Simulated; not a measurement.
# Cl12K4Mn2, r2SCAN: a self-consistent calculation at fixed positions

Program: an electronic-structure code (development build), plane waves with its own PAW datasets. The cell is a slab in vacuum. It was generated, and needn't be a real material.

## Input

Lengths are in Å, energies in eV and positions fractional. Keys for the starting density, mixing and convergence are left out.

```yaml
crystal:
  lattice:
    - [6.73575, 0.0, 0.0]
    - [-3.459446, 5.702146, 0.0]
    - [0.0, 0.0, 19.565646]
  atoms:
    - { symbol: Cl, position: [0.118978, 0.357731, 0.100014] }
    - { symbol: Cl, position: [0.775217, 0.680071, 0.376349] }
    - { symbol: Cl, position: [0.122526, 0.878634, 0.099302] }
    - { symbol: Cl, position: [0.767934, 0.20085, 0.376871] }
    - { symbol: Cl, position: [0.464705, 0.06099, 0.245084] }
    - { symbol: Cl, position: [0.115319, 0.373863, 0.522743] }
    - { symbol: Cl, position: [0.462789, 0.518734, 0.245687] }
    - { symbol: Cl, position: [0.125866, 0.856249, 0.525843] }
    - { symbol: Cl, position: [0.931848, 0.524008, 0.244257] }
    - { symbol: Cl, position: [0.594286, 0.857763, 0.524073] }
    - { symbol: Cl, position: [0.645409, 0.883827, 0.099552] }
    - { symbol: Cl, position: [0.298961, 0.20898, 0.377824] }
    - { symbol: K, position: [0.61951, 0.370983, 0.103509] }
    - { symbol: K, position: [0.276319, 0.695538, 0.380922] }
    - { symbol: K, position: [0.952637, 0.03435, 0.242993] }
    - { symbol: K, position: [0.620965, 0.371684, 0.520614] }
    - { symbol: Mn, position: [0.957225, 0.041998, 0.034258] }
    - { symbol: Mn, position: [0.616528, 0.36652, 0.31068] }
kpoints:
  mp_grid: { grid: [3, 3, 1], shift: [0.5, 0.0, 0.0] }
magnetization:
  spin_polarized: false
scf:
  occupations: { method: fermi_dirac }
  lower_state_search: "off"
hamiltonian:
  pseudopotentials: { kind: paw }
  xc: r2scan
basis:
  ecutwfc: 500
```

## Result

- Free energy: -26999.1936 eV per cell, -1499.9552 eV per atom (its zero depends on the PAW datasets)
- Energy extrapolated to zero smearing: -26998.7881 eV per cell
- Valence electrons: 150
- k-points at the start of the run: 5
- Spin: not polarised

Electrons near each atom are the smooth valence density's integral over a sphere (radii in Å: Cl 1.28, K 1.40, Mn 1.40). The spheres may overlap, only waves up to 11 Å⁻¹ are summed, and the values aren't ionic charges.

| Atom | Electrons |
|---|---|
| Cl 1 | 6.23 |
| Cl 2 | 6.25 |
| Cl 3 | 6.20 |
| Cl 4 | 6.23 |
| Cl 5 | 6.29 |
| Cl 6 | 5.99 |
| Cl 7 | 6.29 |
| Cl 8 | 6.01 |
| Cl 9 | 6.27 |
| Cl 10 | 6.00 |
| Cl 11 | 6.24 |
| Cl 12 | 6.23 |
| K 13 | 7.80 |
| K 14 | 7.81 |
| K 15 | 7.81 |
| K 16 | 7.79 |
| Mn 17 | 14.38 |
| Mn 18 | 15.14 |

Long-wave Fourier components of the smooth valence density, as the integral over the cell of the density times exp(-iG·r), in electrons:

| h k l | d, Å | Re | Im |
|---|---|---|---|
| 0 0 1 | 19.566 | -16.9 | -80.1 |
| 0 0 2 | 9.783 | 11.0 | -5.13 |
| 0 0 3 | 6.522 | 5.63 | -9.89 |
| 1 -1 0 | 5.840 | 11.2 | -10.7 |
| 1 0 0 | 5.759 | 0.47 | 14.7 |
| 0 1 0 | 5.702 | 1.32 | -16.5 |
| 1 -1 1 | 5.596 | 2.03 | 7.74 |
| 1 -1 -1 | 5.596 | 27.9 | 16.2 |
| 1 0 1 | 5.524 | 29.7 | 8.67 |
| 1 0 -1 | 5.524 | 7.22 | -4.44 |
| 0 1 1 | 5.474 | 5.93 | 3.99 |
| 0 1 -1 | 5.474 | 31.4 | -7.27 |
| 1 -1 2 | 5.015 | 16.7 | 7.24 |
| 1 -1 -2 | 5.015 | -3.73 | 22.0 |

This state isn't known to be the ground state. Spin polarisation was switched off, and a magnetic state may lie much lower.
